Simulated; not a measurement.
# Ir2Sn2, r2SCAN: a self-consistent calculation at fixed positions

Program: an electronic-structure code (development build), plane waves with its own PAW datasets. The cell matches entry 1538816 of the Crystallography Open Database, at 1.003 times its volume per atom.

## Input

Lengths are in Å, energies in eV and positions fractional. Keys for the starting density, mixing and convergence are left out.

```yaml
crystal:
  lattice:
    - [3.98391429, 0.0, 0.0]
    - [-1.99195715, 3.45016988, 0.0]
    - [0.0, 0.0, 5.63553705]
  atoms:
    - { symbol: Ir, position: [0.0, 0.0, 0.0] }
    - { symbol: Ir, position: [0.0, 0.0, 0.5] }
    - { symbol: Sn, position: [0.3333, 0.6667, 0.25] }
    - { symbol: Sn, position: [0.6666, 0.3333, 0.75] }
kpoints:
  mp_grid: { grid: [5, 5, 3], shift: [0.0, 0.0, 0.0] }
magnetization:
  spin_polarized: false
scf:
  occupations: { method: methfessel_paxton, width: 0.0747 }
  lower_state_search: "off"
hamiltonian:
  pseudopotentials: { kind: paw }
  xc: r2scan
basis:
  ecutwfc: 500
```

## Result

- Free energy: -35975.6312 eV per cell, -8993.9078 eV per atom (its zero depends on the PAW datasets)
- Energy extrapolated to zero smearing: -35975.6305 eV per cell
- Valence electrons: 62
- k-points at the start of the run: 18
- Spin: not polarised

Electrons near each atom are the smooth valence density's integral over a sphere (radii in Å: Ir 1.40, Sn 1.40). The spheres may overlap, only waves up to 11 Å⁻¹ are summed, and the values aren't ionic charges.

| Atom | Electrons |
|---|---|
| Ir 1 | 16.17 |
| Ir 2 | 16.17 |
| Sn 3 | 12.42 |
| Sn 4 | 12.42 |

Long-wave Fourier components of the smooth valence density, as its integral over the cell times exp(-iG·r), in electrons:

| h k l | d, Å | Re | Im |
|---|---|---|---|
| 1 0 0 | 3.450 | 13.5 | 0.00 |
| 1 -1 0 | 3.450 | 13.5 | 0.00 |
| 0 1 0 | 3.450 | 13.5 | 0.00 |
| 1 0 1 | 2.942 | -13.8 | 0.00 |
| 1 0 -1 | 2.942 | 13.8 | 0.00 |
| 1 -1 1 | 2.942 | 13.8 | 0.00 |
| 1 -1 -1 | 2.942 | -13.8 | 0.00 |
| 0 1 1 | 2.942 | 13.8 | 0.00 |
| 0 1 -1 | 2.942 | -13.8 | 0.00 |
| 0 0 2 | 2.818 | 3.39 | 0.00 |
| 1 0 2 | 2.182 | 19.1 | 0.00 |
| 1 0 -2 | 2.182 | 19.1 | 0.00 |
| 1 -1 2 | 2.182 | 19.1 | 0.00 |
| 1 -1 -2 | 2.182 | 19.1 | 0.00 |

This state isn't known to be the ground state.
